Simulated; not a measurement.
# Na6O5Pb, a composed functional: a self-consistent calculation at fixed positions

Program: an electronic-structure code (development build), plane waves with its own PAW datasets. The cell is a slab in vacuum. It was generated, and needn't be a real material.

## Input

Lengths are in Å, energies in eV and positions fractional. Keys for the starting density, mixing and convergence are left out.

```yaml
crystal:
  lattice:
    - [6.320375, 0.0, 0.0]
    - [-1.579049, 6.035096, 0.0]
    - [0.0, 0.0, 14.488028]
  atoms:
    - { symbol: Na, position: [0.3197, 0.20357, 0.274848] }
    - { symbol: Na, position: [0.736171, 0.663698, 0.284647] }
    - { symbol: Na, position: [0.131168, 0.284232, 0.099642] }
    - { symbol: Na, position: [0.716757, 0.885061, 0.099475] }
    - { symbol: O, position: [0.498309, 0.05523, 0.208947] }
    - { symbol: O, position: [0.077023, 0.927844, 0.295276] }
    - { symbol: O, position: [0.93561, 0.464865, 0.179179] }
    - { symbol: O, position: [0.391151, 0.571558, 0.122808] }
    - { symbol: O, position: [0.016221, 0.940055, 0.020039] }
    - { symbol: Na, position: [0.635153, 0.391092, 0.116325] }
    - { symbol: Na, position: [0.842587, 0.159954, 0.290441] }
    - { symbol: Pb, position: [0.226333, 0.691366, 0.216352] }
kpoints:
  mp_grid: { grid: [3, 3, 1], shift: [0.5, 0.5, 0.0] }
magnetization:
  spin_polarized: false
scf:
  occupations: { method: methfessel_paxton, width: 0.1011 }
  lower_state_search: "off"
hamiltonian:
  pseudopotentials: { kind: paw }
  xc: { exchange: r2scan, correlation: pbesol }
basis:
  ecutwfc: 500
```

## Result

- Free energy: -23723.2594 eV per cell, -1976.9383 eV per atom (its zero depends on the PAW datasets)
- Energy extrapolated to zero smearing: -23723.2562 eV per cell
- Valence electrons: 98
- k-points at the start of the run: 5
- Spin: not polarised

Electrons near each atom are the smooth valence density's integral over a sphere (radii in Å: Na 1.40, O 0.95, Pb 1.40). The spheres may overlap, only waves up to 11 Å⁻¹ are summed, and the values aren't ionic charges.

| Atom | Electrons |
|---|---|
| Na 1 | 8.94 |
| Na 2 | 8.25 |
| Na 3 | 8.51 |
| Na 4 | 8.36 |
| O 5 | 5.60 |
| O 6 | 5.60 |
| O 7 | 5.69 |
| O 8 | 5.71 |
| O 9 | 5.40 |
| Na 10 | 8.57 |
| Na 11 | 8.32 |
| Pb 12 | 12.17 |

Long-wave Fourier components of the smooth valence density, as the integral over the cell of the density times exp(-iG·r), in electrons:

| h k l | d, Å | Re | Im |
|---|---|---|---|
| 0 0 1 | 14.488 | 31.1 | -77.0 |
| 0 0 2 | 7.244 | -35.8 | -30.7 |
| 1 0 0 | 6.114 | 6.72 | -0.97 |
| 0 1 0 | 6.035 | 2.05 | -0.32 |
| 1 0 1 | 5.633 | -0.99 | -2.24 |
| 1 0 -1 | 5.633 | 2.92 | 2.26 |
| 0 1 1 | 5.571 | -4.00 | 0.74 |
| 0 1 -1 | 5.571 | -2.79 | -0.80 |
| 1 -1 0 | 4.970 | 7.57 | 0.96 |
| 0 0 3 | 4.829 | -5.76 | 9.24 |
| 1 -1 1 | 4.701 | 4.30 | 6.77 |
| 1 -1 -1 | 4.701 | 6.05 | 6.17 |
| 1 0 2 | 4.673 | 0.87 | 11.0 |
| 1 0 -2 | 4.673 | 3.32 | -1.65 |

This state isn't known to be the ground state.
